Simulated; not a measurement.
# Sr2Cd2Ge2Se8, a composed functional: a self-consistent calculation at fixed positions

Program: an electronic-structure code (development build), plane waves with its own PAW datasets. The cell is a known structure type with other elements put in, at an estimated volume. It was generated, and needn't be a real material.

## Input

Lengths are in Å, energies in eV and positions fractional. Keys for the starting density, mixing and convergence are left out.

```yaml
crystal:
  lattice:
    - [-10.646423, 0.0, 0.0]
    - [0.0, -5.257461, 3.297801]
    - [0.0, 5.257461, 3.297801]
  atoms:
    - { symbol: Sr, position: [0.0, 0.0, 0.0] }
    - { symbol: Sr, position: [0.5, 0.0, 0.0] }
    - { symbol: Cd, position: [0.25, 0.61211, 0.27383] }
    - { symbol: Cd, position: [0.75, 0.27383, 0.61211] }
    - { symbol: Ge, position: [0.25, 0.2701, 0.7057] }
    - { symbol: Ge, position: [0.75, 0.7057, 0.2701] }
    - { symbol: Se, position: [0.5834, 0.9133, 0.4641] }
    - { symbol: Se, position: [0.4166, 0.4641, 0.9133] }
    - { symbol: Se, position: [0.9166, 0.9133, 0.4641] }
    - { symbol: Se, position: [0.0834, 0.4641, 0.9133] }
    - { symbol: Se, position: [0.25, 0.9147, 0.7091] }
    - { symbol: Se, position: [0.75, 0.7091, 0.9147] }
    - { symbol: Se, position: [0.25, 0.1958, 0.3282] }
    - { symbol: Se, position: [0.75, 0.3282, 0.1958] }
kpoints:
  mp_grid: { grid: [2, 3, 3], shift: [0.0, 0.5, 0.5] }
magnetization:
  spin_polarized: false
scf:
  occupations: { method: fermi_dirac }
  lower_state_search: "off"
hamiltonian:
  pseudopotentials: { kind: paw }
  xc:
    exchange: { pbe: { weight: 1.0, kappa: 1.146, mu: 0.1561 } }
    correlation: lyp
basis:
  ecutwfc: 420
```

## Result

- Free energy: -75460.3641 eV per cell, -5390.0260 eV per atom (its zero depends on the PAW datasets)
- Energy extrapolated to zero smearing: -75460.3641 eV per cell
- Valence electrons: 216
- k-points at the start of the run: 8
- Spin: not polarised

Electrons near each atom are the smooth valence density's integral over a sphere (radii in Å: Sr 1.40, Cd 1.40, Ge 1.40, Se 1.40). The spheres may overlap, only waves up to 11 Å⁻¹ are summed, and the values aren't ionic charges.

| Atom | Electrons |
|---|---|
| Sr 1 | 8.01 |
| Sr 2 | 8.01 |
| Cd 3 | 18.77 |
| Cd 4 | 18.77 |
| Ge 5 | 13.77 |
| Ge 6 | 13.77 |
| Se 7 | 15.21 |
| Se 8 | 15.21 |
| Se 9 | 15.21 |
| Se 10 | 15.21 |
| Se 11 | 15.26 |
| Se 12 | 15.26 |
| Se 13 | 15.24 |
| Se 14 | 15.24 |

Long-wave Fourier components of the smooth valence density, as its integral over the cell times exp(-iG·r), in electrons:

| h k l | d, Å | Re | Im |
|---|---|---|---|
| 0 0 1 | 5.587 | -2.52 | -2.88 |
| 0 1 0 | 5.587 | -2.52 | -2.88 |
| 2 0 0 | 5.323 | -72.0 | 0.00 |
| 0 1 -1 | 5.258 | -52.2 | 0.00 |
| 1 0 1 | 4.947 | 12.6 | -7.43 |
| 1 0 -1 | 4.947 | -12.6 | -7.43 |
| 1 1 0 | 4.947 | -12.6 | 7.43 |
| 1 -1 0 | 4.947 | 12.6 | 7.43 |
| 1 1 -1 | 4.714 | -16.6 | 0.00 |
| 1 -1 1 | 4.714 | 16.6 | 0.00 |
| 2 0 1 | 3.854 | 22.8 | 13.7 |
| 2 0 -1 | 3.854 | 22.8 | -13.7 |
| 2 1 0 | 3.854 | 22.8 | 13.7 |
| 2 -1 0 | 3.854 | 22.8 | -13.7 |

This state isn't known to be the ground state.
